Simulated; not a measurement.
# Ta2O8Ho2, a composed functional: a self-consistent calculation at fixed positions

Program: an electronic-structure code (development build), plane waves with its own PAW datasets. The cell is a known structure type with other elements put in, at an estimated volume. It was generated, and needn't be a real material.

## Input

Lengths are in Å, energies in eV and positions fractional. Keys for the starting density, mixing and convergence are left out.

```yaml
crystal:
  lattice:
    - [5.35284, 0.0, 0.0]
    - [0.0, 5.506813, 0.0]
    - [-0.591701, 0.0, 5.129629]
  atoms:
    - { symbol: Ta, position: [0.25, 0.3069, 0.0] }
    - { symbol: Ta, position: [0.75, 0.6931, 0.0] }
    - { symbol: O, position: [0.4965, 0.4348, 0.2688] }
    - { symbol: O, position: [0.0035, 0.4348, 0.7312] }
    - { symbol: O, position: [0.5035, 0.5652, 0.7312] }
    - { symbol: O, position: [0.9965, 0.5652, 0.2688] }
    - { symbol: O, position: [0.0997, 0.0868, 0.2534] }
    - { symbol: O, position: [0.4003, 0.0868, 0.7466] }
    - { symbol: O, position: [0.9003, 0.9132, 0.7466] }
    - { symbol: O, position: [0.5997, 0.9132, 0.2534] }
    - { symbol: Ho, position: [0.25, 0.7656, 0.5] }
    - { symbol: Ho, position: [0.75, 0.2344, 0.5] }
kpoints:
  mp_grid: { grid: [4, 3, 4], shift: [0.0, 0.0, 0.0] }
magnetization:
  spin_polarized: false
scf:
  occupations: { method: tetrahedron }
  lower_state_search: "off"
hamiltonian:
  pseudopotentials: { kind: paw }
  xc: { exchange: { slater: 0.68, rpbe: 0.32 }, correlation: pbe }
basis:
  ecutwfc: 420
```

## Result

- Free energy: -46100.9098 eV per cell, -3841.7425 eV per atom (its zero depends on the PAW datasets)
- Valence electrons: 116
- k-points at the start of the run: 20
- Spin: not polarised

Electrons near each atom are the smooth valence density's integral over a sphere (radii in Å: Ta 1.40, O 0.95, Ho 1.40). The spheres may overlap, only waves up to 11 Å⁻¹ are summed, and the values aren't ionic charges.

| Atom | Electrons |
|---|---|
| Ta 1 | 11.55 |
| Ta 2 | 11.55 |
| O 3 | 5.76 |
| O 4 | 5.76 |
| O 5 | 5.76 |
| O 6 | 5.76 |
| O 7 | 5.60 |
| O 8 | 5.60 |
| O 9 | 5.60 |
| O 10 | 5.60 |
| Ho 11 | 19.28 |
| Ho 12 | 19.28 |

Long-wave Fourier components of the smooth valence density, as its integral over the cell times exp(-iG·r), in electrons:

| h k l | d, Å | Re | Im |
|---|---|---|---|
| 0 1 0 | 5.507 | -4.72 | 0.00 |
| 0 0 1 | 5.130 | -18.6 | 0.00 |
| 1 1 0 | 3.825 | 9.41 | 0.00 |
| 1 -1 0 | 3.825 | -9.41 | 0.00 |
| 0 1 1 | 3.753 | -6.68 | 0.00 |
| 0 1 -1 | 3.753 | -6.68 | 0.00 |
| 1 1 -1 | 3.195 | -40.3 | 0.00 |
| 1 -1 -1 | 3.195 | 40.3 | 0.00 |
| 1 1 1 | 2.952 | -38.7 | 0.00 |
| 1 -1 1 | 2.952 | 38.7 | 0.00 |
| 0 2 0 | 2.753 | -14.5 | 0.00 |
| 2 0 0 | 2.659 | -14.4 | 0.00 |
| 0 0 2 | 2.565 | 3.16 | 0.00 |
| 2 0 -1 | 2.479 | 25.4 | 0.00 |

This state isn't known to be the ground state.
